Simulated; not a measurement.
# Au4La2, a composed functional: a self-consistent calculation at fixed positions

Program: an electronic-structure code (development build), plane waves with its own PAW datasets. The cell is a known structure type with other elements put in, at an estimated volume. It was generated, and needn't be a real material.

## Input

Lengths are in Å, energies in eV and positions fractional. Keys for the starting density, mixing and convergence are left out.

```yaml
crystal:
  lattice:
    - [0.0, 4.061815, 4.061815]
    - [4.061815, 0.0, 4.061815]
    - [4.061815, 4.061815, 0.0]
  atoms:
    - { symbol: Au, position: [0.625, 0.625, 0.625] }
    - { symbol: Au, position: [0.125, 0.625, 0.625] }
    - { symbol: Au, position: [0.625, 0.625, 0.125] }
    - { symbol: Au, position: [0.625, 0.125, 0.625] }
    - { symbol: La, position: [0.0, 0.0, 0.0] }
    - { symbol: La, position: [0.25, 0.25, 0.25] }
kpoints:
  mp_grid: { grid: [4, 4, 4], shift: [0.0, 0.0, 0.0] }
magnetization:
  spin_polarized: false
scf:
  occupations: { method: fermi_dirac }
  lower_state_search: "off"
hamiltonian:
  pseudopotentials: { kind: paw }
  xc: { exchange: r2scan, correlation: pbesol }
basis:
  ecutwfc: 500
```

## Result

- Free energy: -65262.9774 eV per cell, -10877.1629 eV per atom (its zero depends on the PAW datasets)
- Energy extrapolated to zero smearing: -65262.8771 eV per cell
- Valence electrons: 98
- k-points at the start of the run: 8
- Spin: not polarised

Electrons near each atom are the smooth valence density's integral over a sphere (radii in Å: Au 1.40, La 1.40). The spheres may overlap, only waves up to 11 Å⁻¹ are summed, and the values aren't ionic charges.

| Atom | Electrons |
|---|---|
| Au 1 | 17.92 |
| Au 2 | 17.92 |
| Au 3 | 17.92 |
| Au 4 | 17.92 |
| La 5 | 8.21 |
| La 6 | 8.21 |

Long-wave Fourier components of the smooth valence density, as the integral over the cell of the density times exp(-iG·r), in electrons:

| h k l | d, Å | Re | Im |
|---|---|---|---|
| 0 0 1 | 4.690 | -15.0 | 15.0 |
| 0 1 0 | 4.690 | -15.0 | 15.0 |
| 1 0 0 | 4.690 | -15.0 | 15.0 |
| 1 1 1 | 4.690 | -15.0 | -15.0 |
| 0 1 -1 | 2.872 | 7.21 | 0.00 |
| 1 0 -1 | 2.872 | 7.21 | 0.00 |
| 1 1 2 | 2.872 | 7.21 | 0.00 |
| 1 2 1 | 2.872 | 7.21 | 0.00 |
| 1 -1 0 | 2.872 | 7.21 | 0.00 |
| 2 1 1 | 2.872 | 7.21 | 0.00 |
| 0 1 2 | 2.449 | 16.1 | 16.1 |
| 0 2 1 | 2.449 | 16.1 | 16.1 |
| 1 0 2 | 2.449 | 16.1 | 16.1 |
| 1 1 -1 | 2.449 | 16.1 | -16.1 |

This state isn't known to be the ground state.
